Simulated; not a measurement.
# B8Os6Hf2, PBE: a self-consistent calculation at fixed positions

Program: an electronic-structure code (development build), plane waves with its own PAW datasets. The cell is a known structure type with other elements put in, then strained and with its atoms displaced. It was generated, and needn't be a real material.

## Input

Lengths are in Å, energies in eV and positions fractional. Keys for the starting density, mixing and convergence are left out.

```yaml
crystal:
  lattice:
    - [2.871684, -0.01907, 0.086542]
    - [1.473969, -6.081682, 0.012103]
    - [-0.288025, -0.051885, -10.004909]
  atoms:
    - { symbol: B, position: [0.752509, 0.685635, 0.752166] }
    - { symbol: B, position: [0.38548, 0.301837, 0.252075] }
    - { symbol: Os, position: [0.198763, 0.595121, 0.393492] }
    - { symbol: Os, position: [0.868492, 0.38419, 0.89191] }
    - { symbol: Os, position: [0.727208, 0.42863, 0.601978] }
    - { symbol: Os, position: [0.138765, 0.580338, 0.09514] }
    - { symbol: B, position: [0.445319, 0.251029, 0.750812] }
    - { symbol: B, position: [0.600808, 0.726091, 0.24484] }
    - { symbol: Hf, position: [0.488008, 0.98848, 0.006639] }
    - { symbol: Hf, position: [0.502269, 0.026294, 0.51374] }
    - { symbol: B, position: [0.12952, 0.670921, 0.899851] }
    - { symbol: B, position: [0.880371, 0.294242, 0.401557] }
    - { symbol: B, position: [0.836876, 0.28617, 0.092955] }
    - { symbol: B, position: [0.141631, 0.700676, 0.60595] }
    - { symbol: Os, position: [0.030112, 0.969016, 0.743122] }
    - { symbol: Os, position: [0.068023, 0.981832, 0.27387] }
kpoints:
  mp_grid: { grid: [6, 3, 2], shift: [0.5, 0.5, 0.0] }
magnetization:
  spin_polarized: false
scf:
  occupations: { method: fermi_dirac }
  lower_state_search: "off"
hamiltonian:
  pseudopotentials: { kind: paw }
  xc: pbe
basis:
  ecutwfc: 420
```

## Result

- Free energy: -100999.2795 eV per cell, -6312.4550 eV per atom (its zero depends on the PAW datasets)
- Energy extrapolated to zero smearing: -100999.1917 eV per cell
- Valence electrons: 172
- k-points at the start of the run: 18
- Spin: not polarised

Electrons near each atom are the smooth valence density's integral over a sphere (radii in Å: B 1.15, Os 1.40, Hf 1.40). The spheres may overlap, only waves up to 11 Å⁻¹ are summed, and the values aren't ionic charges.

| Atom | Electrons |
|---|---|
| B 1 | 3.26 |
| B 2 | 2.85 |
| Os 3 | 15.30 |
| Os 4 | 15.45 |
| Os 5 | 15.40 |
| Os 6 | 15.38 |
| B 7 | 3.29 |
| B 8 | 3.45 |
| Hf 9 | 24.19 |
| Hf 10 | 24.39 |
| B 11 | 3.32 |
| B 12 | 3.12 |
| B 13 | 3.06 |
| B 14 | 3.33 |
| Os 15 | 15.43 |
| Os 16 | 15.33 |

Long-wave Fourier components of the smooth valence density, as its integral over the cell times exp(-iG·r), in electrons:

| h k l | d, Å | Re | Im |
|---|---|---|---|
| 0 0 1 | 9.991 | -2.35 | 2.12 |
| 0 1 0 | 6.072 | 21.8 | 1.06 |
| 0 1 1 | 5.214 | 9.96 | 2.76 |
| 0 1 -1 | 5.164 | -13.2 | 1.50 |
| 0 0 2 | 4.996 | 26.6 | -2.13 |
| 0 1 2 | 3.878 | 9.59 | -6.57 |
| 0 1 -2 | 3.837 | 7.09 | -3.53 |
| 0 0 3 | 3.330 | 7.34 | 0.89 |
| 0 2 0 | 3.036 | 57.5 | 1.17 |
| 0 1 3 | 2.933 | 18.7 | 8.88 |
| 0 2 1 | 2.913 | -19.5 | 8.56 |
| 0 1 -3 | 2.907 | -9.76 | 5.12 |
| 0 2 -1 | 2.896 | 13.4 | 8.75 |
| 1 1 0 | 2.799 | -10.9 | -0.09 |

This state isn't known to be the ground state.
